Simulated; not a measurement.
# Ga2O2Sc2, a composed functional: a self-consistent calculation at fixed positions

Program: an electronic-structure code (development build), plane waves with its own PAW datasets. The cell is a known structure type with other elements put in, then strained and with its atoms displaced. It was generated, and needn't be a real material.

## Input

Lengths are in Å, energies in eV and positions fractional. Keys for the starting density, mixing and convergence are left out.

```yaml
crystal:
  lattice:
    - [3.242, 0.011596, -0.03184]
    - [0.012915, 3.689505, -0.00097]
    - [-0.078019, -0.002134, 8.005241]
  atoms:
    - { symbol: Ga, position: [0.242982, 0.191257, 0.170579] }
    - { symbol: Ga, position: [0.671993, 0.749194, 0.842297] }
    - { symbol: O, position: [0.783517, 0.759434, 0.461723] }
    - { symbol: O, position: [0.253173, 0.305589, 0.515929] }
    - { symbol: Sc, position: [0.704361, 0.268777, 0.392333] }
    - { symbol: Sc, position: [0.274133, 0.759188, 0.592595] }
kpoints:
  mp_grid: { grid: [4, 3, 2], shift: [0, 0, 0] }
magnetization:
  spin_polarized: false
scf:
  occupations: { method: methfessel_paxton, width: 0.0121 }
hamiltonian:
  pseudopotentials: { kind: paw }
  xc: { exchange: pbe, correlation: pbe, exx: { coeff: 0.318 } }
basis:
  ecutwfc: 420
```

## Result

The hybrid ran on the mesh above. Its free energy and density were then corrected to a 6×5×3 mesh, by adding the change that a PBE run showed between the two meshes.

- Free energy: -12976.1084 eV per cell, -2162.6847 eV per atom (its zero depends on the PAW datasets)
- Valence electrons: 60
- k-points at the start of the run: 14
- Spin: not polarised

Electrons near each atom are the smooth valence density's integral over a sphere (radii in Å: Ga 1.40, O 0.95, Sc 1.40). The spheres may overlap, only waves up to 11 Å⁻¹ are summed, and the values aren't ionic charges.

| Atom | Electrons |
|---|---|
| Ga 1 | 11.95 |
| Ga 2 | 11.85 |
| O 3 | 6.01 |
| O 4 | 6.07 |
| Sc 5 | 11.13 |
| Sc 6 | 11.02 |

Long-wave Fourier components of the smooth valence density, as its integral over the cell times exp(-iG·r), in electrons:

| h k l | d, Å | Re | Im |
|---|---|---|---|
| 0 0 1 | 8.004 | -14.9 | -2.07 |
| 0 0 2 | 4.002 | 4.45 | 2.63 |
| 0 1 0 | 3.689 | 1.68 | 1.00 |
| 0 1 -1 | 3.351 | 25.7 | 2.99 |
| 0 1 1 | 3.350 | -19.1 | -2.21 |
| 1 0 0 | 3.241 | -6.08 | -1.38 |
| 1 0 -1 | 3.025 | 5.05 | 4.30 |
| 1 0 1 | 2.984 | -6.57 | -2.81 |
| 0 1 -2 | 2.713 | 3.26 | 4.97 |
| 0 1 2 | 2.712 | -9.10 | -1.34 |
| 0 0 3 | 2.668 | -20.6 | 0.97 |
| 1 0 -2 | 2.543 | 27.3 | 4.23 |
| 1 0 2 | 2.495 | -24.2 | -3.97 |
| 1 1 0 | 2.444 | -11.5 | -4.72 |

This state isn't known to be the ground state.
